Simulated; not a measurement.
# Sb8Be6, PBE: a self-consistent calculation at fixed positions

Program: an electronic-structure code (development build), plane waves with its own PAW datasets. The cell is a known structure type with other elements put in, then strained and with its atoms displaced. It was generated, and needn't be a real material.

## Input

Lengths are in Å, energies in eV and positions fractional. Keys for the starting density, mixing and convergence are left out.

```yaml
crystal:
  lattice:
    - [-4.103162, 4.027163, 4.238767]
    - [4.095917, -4.054369, 4.258729]
    - [4.089543, 4.04075, -4.265973]
  atoms:
    - { symbol: Sb, position: [0.154061, 0.147772, 0.138276] }
    - { symbol: Sb, position: [0.813535, 0.495801, 0.990736] }
    - { symbol: Sb, position: [0.483393, 0.960387, 0.331675] }
    - { symbol: Sb, position: [0.002915, 0.819801, 0.536282] }
    - { symbol: Sb, position: [0.289059, 0.453135, 0.946893] }
    - { symbol: Sb, position: [0.651345, 0.65937, 0.61044] }
    - { symbol: Sb, position: [0.985112, 0.32947, 0.499113] }
    - { symbol: Sb, position: [0.463433, 0.984175, 0.797823] }
    - { symbol: Be, position: [0.231547, 0.594844, 0.358125] }
    - { symbol: Be, position: [0.400812, 0.248954, 0.621308] }
    - { symbol: Be, position: [0.729834, 0.864182, 0.106877] }
    - { symbol: Be, position: [0.110155, 0.710487, 0.862446] }
    - { symbol: Be, position: [0.621422, 0.357459, 0.219899] }
    - { symbol: Be, position: [0.884396, 0.142005, 0.734212] }
kpoints:
  mp_grid: { grid: [3, 3, 3], shift: [0.5, 0.0, 0.0] }
magnetization:
  spin_polarized: false
scf:
  occupations: { method: fermi_dirac }
  lower_state_search: "off"
hamiltonian:
  pseudopotentials: { kind: paw }
  xc: pbe
basis:
  ecutwfc: 420
```

## Result

- Free energy: -52423.0594 eV per cell, -3744.5042 eV per atom (its zero depends on the PAW datasets)
- Energy extrapolated to zero smearing: -52422.9366 eV per cell
- Valence electrons: 132
- k-points at the start of the run: 14
- Spin: not polarised

Electrons near each atom are the smooth valence density's integral over a sphere (radii in Å: Sb 1.40, Be 1.31). The spheres may overlap, only waves up to 11 Å⁻¹ are summed, and the values aren't ionic charges.

| Atom | Electrons |
|---|---|
| Sb 1 | 13.00 |
| Sb 2 | 13.07 |
| Sb 3 | 13.04 |
| Sb 4 | 13.17 |
| Sb 5 | 13.15 |
| Sb 6 | 13.08 |
| Sb 7 | 13.12 |
| Sb 8 | 13.12 |
| Be 9 | 1.57 |
| Be 10 | 1.56 |
| Be 11 | 1.37 |
| Be 12 | 1.65 |
| Be 13 | 1.54 |
| Be 14 | 1.70 |

Long-wave Fourier components of the smooth valence density, as its integral over the cell times exp(-iG·r), in electrons:

| h k l | d, Å | Re | Im |
|---|---|---|---|
| 1 0 -1 | 5.900 | -0.59 | -6.90 |
| 0 1 0 | 5.890 | -0.45 | 0.83 |
| 0 1 -1 | 5.870 | -1.23 | -7.22 |
| 1 0 0 | 5.832 | 2.00 | -3.81 |
| 1 -1 0 | 5.756 | -0.95 | -1.28 |
| 0 0 1 | 5.736 | -4.17 | 7.26 |
| 1 1 -1 | 4.249 | 4.44 | 2.61 |
| 1 -1 -1 | 4.093 | 1.34 | -2.62 |
| 1 -1 1 | 4.034 | 5.20 | -2.08 |
| 0 2 -1 | 3.424 | 29.8 | -11.8 |
| 1 1 -2 | 3.424 | 21.4 | 9.57 |
| 2 0 -1 | 3.413 | -29.3 | 9.31 |
| 1 1 0 | 3.405 | -27.6 | -22.2 |
| 1 -2 0 | 3.359 | -29.4 | -9.54 |

This state isn't known to be the ground state.
